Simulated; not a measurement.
# Dy3Ru6Si6, PBE: a self-consistent calculation at fixed positions

Program: an electronic-structure code (development build), plane waves with its own PAW datasets. The cell is a slab in vacuum. It was generated, and needn't be a real material.

## Input

Lengths are in Å, energies in eV and positions fractional. Keys for the starting density, mixing and convergence are left out.

```yaml
crystal:
  lattice:
    - [7.720114, 0.0, 0.0]
    - [0.731764, -3.968463, 0.0]
    - [0.0, 0.0, 23.05996754]
  atoms:
    - { symbol: Dy, position: [0.217443, 0.904378, 0.39721163] }
    - { symbol: Dy, position: [0.661317, 0.702666, 0.50064733] }
    - { symbol: Dy, position: [0.093711, 0.486857, 0.60510871] }
    - { symbol: Ru, position: [0.830767, 0.08168, 0.42184125] }
    - { symbol: Ru, position: [0.255043, 0.904604, 0.52514958] }
    - { symbol: Ru, position: [0.701168, 0.697604, 0.63139584] }
    - { symbol: Ru, position: [0.601632, 0.694657, 0.36860416] }
    - { symbol: Ru, position: [0.046538, 0.513915, 0.47757466] }
    - { symbol: Ru, position: [0.487938, 0.30259, 0.5747943] }
    - { symbol: Si, position: [0.53023, 0.245743, 0.40170902] }
    - { symbol: Si, position: [0.988187, 0.044274, 0.50748098] }
    - { symbol: Si, position: [0.425176, 0.848075, 0.60979045] }
    - { symbol: Si, position: [0.890278, 0.560809, 0.39052882] }
    - { symbol: Si, position: [0.337301, 0.377906, 0.49843342] }
    - { symbol: Si, position: [0.770769, 0.173563, 0.59843176] }
kpoints:
  mp_grid: { grid: [3, 5, 1], shift: [0.0, 0.5, 0.0] }
magnetization:
  spin_polarized: false
scf:
  occupations: { method: fermi_dirac }
  lower_state_search: "off"
hamiltonian:
  pseudopotentials: { kind: paw }
  xc: pbe
efield:
  axis: 3
  dipole_correction: true
basis:
  ecutwfc: 420
```

## Result

- Free energy: -70893.4036 eV per cell, -4726.2269 eV per atom (its zero depends on the PAW datasets)
- Energy extrapolated to zero smearing: -70892.1708 eV per cell
- Valence electrons: 180
- k-points at the start of the run: 8
- Spin: not polarised

Electrons near each atom are the smooth valence density's integral over a sphere (radii in Å: Dy 1.40, Ru 1.40, Si 1.40). The spheres may overlap, only waves up to 11 Å⁻¹ are summed, and the values aren't ionic charges.

| Atom | Electrons |
|---|---|
| Dy 1 | 17.95 |
| Dy 2 | 18.04 |
| Dy 3 | 17.95 |
| Ru 4 | 15.83 |
| Ru 5 | 16.10 |
| Ru 6 | 15.59 |
| Ru 7 | 15.52 |
| Ru 8 | 16.00 |
| Ru 9 | 16.04 |
| Si 10 | 4.11 |
| Si 11 | 4.98 |
| Si 12 | 4.47 |
| Si 13 | 4.41 |
| Si 14 | 4.86 |
| Si 15 | 4.22 |

Long-wave Fourier components of the smooth valence density, as its integral over the cell times exp(-iG·r), in electrons:

| h k l | d, Å | Re | Im |
|---|---|---|---|
| 0 0 1 | 23.060 | -152 | 0.43 |
| 0 0 2 | 11.530 | 85.2 | -0.71 |
| 0 0 3 | 7.687 | -13.4 | 0.85 |
| 1 0 0 | 7.592 | -2.69 | 5.22 |
| 1 0 1 | 7.211 | 0.63 | -2.29 |
| 1 0 -1 | 7.211 | -0.47 | -0.59 |
| 1 0 2 | 6.341 | 2.20 | -1.53 |
| 1 0 -2 | 6.341 | 8.34 | -11.1 |
| 0 0 4 | 5.765 | -30.5 | -1.01 |
| 1 0 3 | 5.402 | -0.44 | -1.60 |
| 1 0 -3 | 5.402 | -16.0 | 23.0 |
| 0 0 5 | 4.612 | 34.8 | 1.39 |
| 1 0 4 | 4.591 | -7.28 | 13.5 |
| 1 0 -4 | 4.591 | 18.6 | -27.3 |

This state isn't known to be the ground state.
